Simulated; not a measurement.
# NaF3Zr, a composed functional: a self-consistent calculation at fixed positions

Program: an electronic-structure code (development build), plane waves with its own PAW datasets. The system is an isolated atom, molecule or cluster in a periodic box.

## Input

Lengths are in Å, energies in eV and positions fractional. Keys for the starting density, mixing and convergence are left out.

```yaml
crystal:
  lattice:
    - [15.751594, 0.0, 0.0]
    - [0.0, 15.751594, 0.0]
    - [0.0, 0.0, 15.751594]
  atoms:
    - { symbol: Na, position: [0.5, 0.5, 0.5] }
    - { symbol: F, position: [0.5, 0.36141983, 0.5] }
    - { symbol: Zr, position: [0.548445329, 0.290664395, 0.399707942] }
    - { symbol: F, position: [0.655440058, 0.290664395, 0.453398606] }
    - { symbol: F, position: [0.435495709, 0.290664395, 0.348782351] }
kpoints:
  mp_grid: { grid: [1, 1, 1], shift: [0.0, 0.0, 0.0] }
magnetization:
  spin_polarized: false
scf:
  occupations: { method: methfessel_paxton, width: 0.0137 }
  lower_state_search: "off"
hamiltonian:
  pseudopotentials: { kind: paw }
  xc: { exchange: r2scan, correlation: pbesol }
basis:
  ecutwfc: 500
```

## Result

- Free energy: -8128.1357 eV per cell, -1625.6271 eV per atom (its zero depends on the PAW datasets)
- Energy extrapolated to zero smearing: -8128.1357 eV per cell
- Valence electrons: 42
- k-points at the start of the run: 1
- Spin: not polarised

Electrons near each atom are the smooth valence density's integral over a sphere (radii in Å: Na 1.40, F 0.96, Zr 1.40). The spheres may overlap, only waves up to 11 Å⁻¹ are summed, and the values aren't ionic charges.

| Atom | Electrons |
|---|---|
| Na 1 | 8.14 |
| F 2 | 6.75 |
| Zr 3 | 10.27 |
| F 4 | 6.79 |
| F 5 | 6.76 |

Long-wave Fourier components of the smooth valence density, as its integral over the cell times exp(-iG·r), in electrons:

| h k l | d, Å | Re | Im |
|---|---|---|---|
| 0 0 1 | 15.752 | -35.8 | -14.7 |
| 0 1 0 | 15.752 | -19.6 | -30.4 |
| 1 0 0 | 15.752 | -37.0 | 6.53 |
| 0 1 1 | 11.138 | 4.06 | 28.5 |
| 0 1 -1 | 11.138 | 31.6 | 20.9 |
| 1 0 1 | 11.138 | 32.8 | 6.00 |
| 1 0 -1 | 11.138 | 30.1 | -19.4 |
| 1 1 0 | 11.138 | 24.3 | 24.1 |
| 1 -1 0 | 11.138 | 12.1 | -27.5 |
| 1 1 1 | 9.094 | -11.5 | -23.5 |
| 1 1 -1 | 9.094 | -34.5 | -14.5 |
| 1 -1 1 | 9.094 | -22.7 | 20.3 |
| 1 -1 -1 | 9.094 | 1.98 | 24.5 |
| 0 0 2 | 7.876 | 21.8 | 20.4 |

This state isn't known to be the ground state.
